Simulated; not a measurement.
# Ba4V4Ge4, a composed functional: a self-consistent calculation at fixed positions

Program: an electronic-structure code (development build), plane waves with its own PAW datasets. The cell is a known structure type with other elements put in, at an estimated volume. It was generated, and needn't be a real material.

## Input

Lengths are in Å, energies in eV and positions fractional. Keys for the starting density, mixing and convergence are left out.

```yaml
crystal:
  lattice:
    - [6.10225436, 0.0, 0.0]
    - [0.0, 4.2886509, 0.0]
    - [0.0, 0.0, 12.26073536]
  atoms:
    - { symbol: Ba, position: [0.11787, 0.25, 0.352] }
    - { symbol: Ba, position: [0.38213, 0.75, 0.852] }
    - { symbol: Ba, position: [0.61787, 0.25, 0.148] }
    - { symbol: Ba, position: [0.88213, 0.75, 0.648] }
    - { symbol: V, position: [0.09597, 0.25, 0.04111] }
    - { symbol: V, position: [0.40403, 0.75, 0.54111] }
    - { symbol: V, position: [0.59597, 0.25, 0.45889] }
    - { symbol: V, position: [0.90403, 0.75, 0.95889] }
    - { symbol: Ge, position: [0.36901, 0.25, 0.62128] }
    - { symbol: Ge, position: [0.13099, 0.75, 0.12128] }
    - { symbol: Ge, position: [0.86901, 0.25, 0.87872] }
    - { symbol: Ge, position: [0.63099, 0.75, 0.37872] }
kpoints:
  mp_grid: { grid: [3, 4, 2], shift: [0.5, 0.0, 0.0] }
magnetization:
  spin_polarized: false
scf:
  occupations: { method: fermi_dirac }
  lower_state_search: "off"
hamiltonian:
  pseudopotentials: { kind: paw }
  xc:
    exchange: { pbe: { weight: 1.0, kappa: 0.833, mu: 0.2409 } }
    correlation: { pbe: { weight: 1.0, beta: 0.0784 } }
basis:
  ecutwfc: 420
```

## Result

- Free energy: -52745.1794 eV per cell, -4395.4316 eV per atom (its zero depends on the PAW datasets)
- Energy extrapolated to zero smearing: -52744.8963 eV per cell
- Valence electrons: 148
- k-points at the start of the run: 12
- Spin: not polarised

Electrons near each atom are the smooth valence density's integral over a sphere (radii in Å: Ba 1.40, V 1.40, Ge 1.40). The spheres may overlap, only waves up to 11 Å⁻¹ are summed, and the values aren't ionic charges.

| Atom | Electrons |
|---|---|
| Ba 1 | 7.41 |
| Ba 2 | 7.41 |
| Ba 3 | 7.41 |
| Ba 4 | 7.41 |
| V 5 | 12.38 |
| V 6 | 12.38 |
| V 7 | 12.38 |
| V 8 | 12.38 |
| Ge 9 | 13.24 |
| Ge 10 | 13.24 |
| Ge 11 | 13.24 |
| Ge 12 | 13.24 |

Long-wave Fourier components of the smooth valence density, as its integral over the cell times exp(-iG·r), in electrons:

| h k l | d, Å | Re | Im |
|---|---|---|---|
| 0 0 2 | 6.130 | 34.1 | 0.00 |
| 1 0 1 | 5.463 | 48.0 | 0.00 |
| 1 0 -1 | 5.463 | 48.0 | 0.00 |
| 1 0 2 | 4.325 | -30.7 | 0.00 |
| 1 0 -2 | 4.325 | 30.7 | 0.00 |
| 0 1 1 | 4.048 | 3.89 | 0.00 |
| 0 1 -1 | 4.048 | -3.89 | 0.00 |
| 1 0 3 | 3.396 | 14.4 | 0.00 |
| 1 0 -3 | 3.396 | 14.4 | 0.00 |
| 1 1 1 | 3.373 | 9.13 | 0.00 |
| 1 1 -1 | 3.373 | 9.13 | 0.00 |
| 1 -1 1 | 3.373 | -9.13 | 0.00 |
| 1 -1 -1 | 3.373 | -9.13 | 0.00 |
| 0 0 4 | 3.065 | -33.4 | 0.00 |

This state isn't known to be the ground state.
